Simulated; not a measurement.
# SeO3H3, r2SCAN: a self-consistent calculation at fixed positions

Program: an electronic-structure code (development build), plane waves with its own PAW datasets. The system is an isolated atom, molecule or cluster in a periodic box.

## Input

Lengths are in Å, energies in eV and positions fractional. Keys for the starting density, mixing and convergence are left out.

```yaml
crystal:
  lattice:
    - [11.776049, 0.0, 0.0]
    - [0.0, 11.618289, 0.0]
    - [0.0, 0.0, 10.447061]
  atoms:
    - { symbol: Se, position: [0.503499902, 0.548657616, 0.456456815] }
    - { symbol: O, position: [0.637539299, 0.580378879, 0.515520252] }
    - { symbol: H, position: [0.654586597, 0.564869829, 0.610645999] }
    - { symbol: O, position: [0.387850556, 0.647861602, 0.452971489] }
    - { symbol: H, position: [0.345413403, 0.649896382, 0.530629788] }
    - { symbol: O, position: [0.484359874, 0.405033123, 0.389354001] }
    - { symbol: H, position: [0.454603024, 0.350103618, 0.448864013] }
kpoints:
  mp_grid: { grid: [1, 1, 1], shift: [0.0, 0.0, 0.0] }
magnetization:
  spin_polarized: true
scf:
  occupations: { method: fermi_dirac }
hamiltonian:
  pseudopotentials: { kind: paw }
  xc: r2scan
basis:
  ecutwfc: 500
```

## Result

- Free energy: -7226.1609 eV per cell, -1032.3087 eV per atom (its zero depends on the PAW datasets)
- Energy extrapolated to zero smearing: -7226.1599 eV per cell
- Valence electrons: 37
- k-points at the start of the run: 1
- Spin: collinear
- Total spin moment of the cell: about -1.0 μB

Electrons near each atom are the smooth valence density's integral over a sphere (radii in Å: Se 1.40, O 0.95, H 0.66). The spheres may overlap, only waves up to 11 Å⁻¹ are summed, and the values aren't ionic charges. The spin moments are the program's own, from other spheres that don't overlap.

| Atom | Electrons | Spin moment, μB |
|---|---|---|
| Se 1 | 16.19 | -0.11 |
| O 2 | 5.85 | -0.08 |
| H 3 | 0.90 | 0.00 |
| O 4 | 5.88 | -0.07 |
| H 5 | 1.09 | 0.00 |
| O 6 | 5.85 | -0.07 |
| H 7 | 1.08 | 0.00 |

Long-wave Fourier components of the smooth valence density, as its integral over the cell times exp(-iG·r), in electrons:

| h k l | d, Å | Re | Im |
|---|---|---|---|
| 1 0 0 | 11.776 | -31.6 | 0.23 |
| 0 1 0 | 11.618 | -30.3 | 9.34 |
| 0 0 1 | 10.447 | -33.2 | -8.97 |
| 1 1 0 | 8.271 | 26.8 | -8.14 |
| 1 -1 0 | 8.271 | 25.7 | 5.01 |
| 1 0 1 | 7.815 | 26.1 | 8.32 |
| 1 0 -1 | 7.815 | 30.5 | -9.10 |
| 0 1 1 | 7.768 | 26.9 | -2.17 |
| 0 1 -1 | 7.768 | 27.5 | -16.6 |
| 1 1 1 | 6.484 | -22.1 | 0.39 |
| 1 1 -1 | 6.484 | -26.0 | 16.4 |
| 1 -1 1 | 6.484 | -21.8 | -11.4 |
| 1 -1 -1 | 6.484 | -24.1 | 1.05 |
| 2 0 0 | 5.888 | 19.7 | 0.88 |

This state isn't known to be the ground state.
